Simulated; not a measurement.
# C2O2SiSnH10, PBE: a self-consistent calculation at fixed positions

Program: an electronic-structure code (development build), plane waves with its own PAW datasets. The system is an isolated atom, molecule or cluster in a periodic box.

## Input

Lengths are in Å, energies in eV and positions fractional. Keys for the starting density, mixing and convergence are left out.

```yaml
crystal:
  lattice:
    - [13.303676, 0.0, 0.0]
    - [0.0, 12.545858, 0.0]
    - [0.0, 0.0, 15.609514]
  atoms:
    - { symbol: C, position: [0.449530101, 0.590126207, 0.667971136] }
    - { symbol: C, position: [0.373020781, 0.52312091, 0.623713856] }
    - { symbol: O, position: [0.411820741, 0.473085645, 0.553078731] }
    - { symbol: Si, position: [0.423990679, 0.565899157, 0.468545417] }
    - { symbol: O, position: [0.542003629, 0.567228111, 0.426560916] }
    - { symbol: Sn, position: [0.570623868, 0.42447087, 0.369991284] }
    - { symbol: H, position: [0.451773151, 0.670703233, 0.642251598] }
    - { symbol: H, position: [0.431942482, 0.594736668, 0.735333822] }
    - { symbol: H, position: [0.523149756, 0.559947841, 0.664259366] }
    - { symbol: H, position: [0.310539014, 0.568760497, 0.606872111] }
    - { symbol: H, position: [0.352011883, 0.459960349, 0.668207511] }
    - { symbol: H, position: [0.349136534, 0.532738413, 0.403451418] }
    - { symbol: H, position: [0.392054112, 0.665585465, 0.496542574] }
    - { symbol: H, position: [0.499103481, 0.329296767, 0.421364427] }
    - { symbol: H, position: [0.532068642, 0.425512823, 0.264666178] }
    - { symbol: H, position: [0.689460986, 0.387756354, 0.376684181] }
kpoints:
  mp_grid: { grid: [1, 1, 1], shift: [0.0, 0.0, 0.0] }
magnetization:
  spin_polarized: false
scf:
  occupations: { method: fermi_dirac }
  lower_state_search: "off"
hamiltonian:
  pseudopotentials: { kind: paw }
  xc: pbe
basis:
  ecutwfc: 420
```

## Result

- Free energy: -8455.2618 eV per cell, -528.4539 eV per atom (its zero depends on the PAW datasets)
- Energy extrapolated to zero smearing: -8455.2618 eV per cell
- Valence electrons: 48
- k-points at the start of the run: 1
- Spin: not polarised

Electrons near each atom are the smooth valence density's integral over a sphere (radii in Å: C 1.06, O 0.95, Si 1.40, Sn 1.40, H 0.66). The spheres may overlap, only waves up to 11 Å⁻¹ are summed, and the values aren't ionic charges.

| Atom | Electrons |
|---|---|
| C 1 | 4.76 |
| C 2 | 5.05 |
| O 3 | 5.93 |
| Si 4 | 4.95 |
| O 5 | 5.73 |
| Sn 6 | 12.60 |
| H 7 | 0.88 |
| H 8 | 0.89 |
| H 9 | 0.92 |
| H 10 | 0.96 |
| H 11 | 0.90 |
| H 12 | 0.74 |
| H 13 | 0.79 |
| H 14 | 0.65 |
| H 15 | 0.65 |
| H 16 | 0.68 |

Long-wave Fourier components of the smooth valence density, as its integral over the cell times exp(-iG·r), in electrons:

| h k l | d, Å | Re | Im |
|---|---|---|---|
| 0 0 1 | 15.610 | -34.7 | -3.87 |
| 1 0 0 | 13.304 | -40.0 | -4.06 |
| 0 1 0 | 12.546 | -41.2 | 0.46 |
| 1 0 1 | 10.125 | 39.3 | 7.62 |
| 1 0 -1 | 10.125 | 18.4 | -0.37 |
| 0 1 1 | 9.779 | 22.4 | 2.47 |
| 0 1 -1 | 9.779 | 37.3 | -3.67 |
| 1 1 0 | 9.127 | 39.1 | 3.33 |
| 1 -1 0 | 9.127 | 29.4 | 4.46 |
| 1 1 1 | 7.879 | -30.6 | -7.34 |
| 1 1 -1 | 7.879 | -25.1 | 1.62 |
| 1 -1 1 | 7.879 | -37.1 | -6.21 |
| 1 -1 -1 | 7.879 | -6.13 | -1.81 |
| 0 0 2 | 7.805 | 7.53 | 7.23 |

This state isn't known to be the ground state.
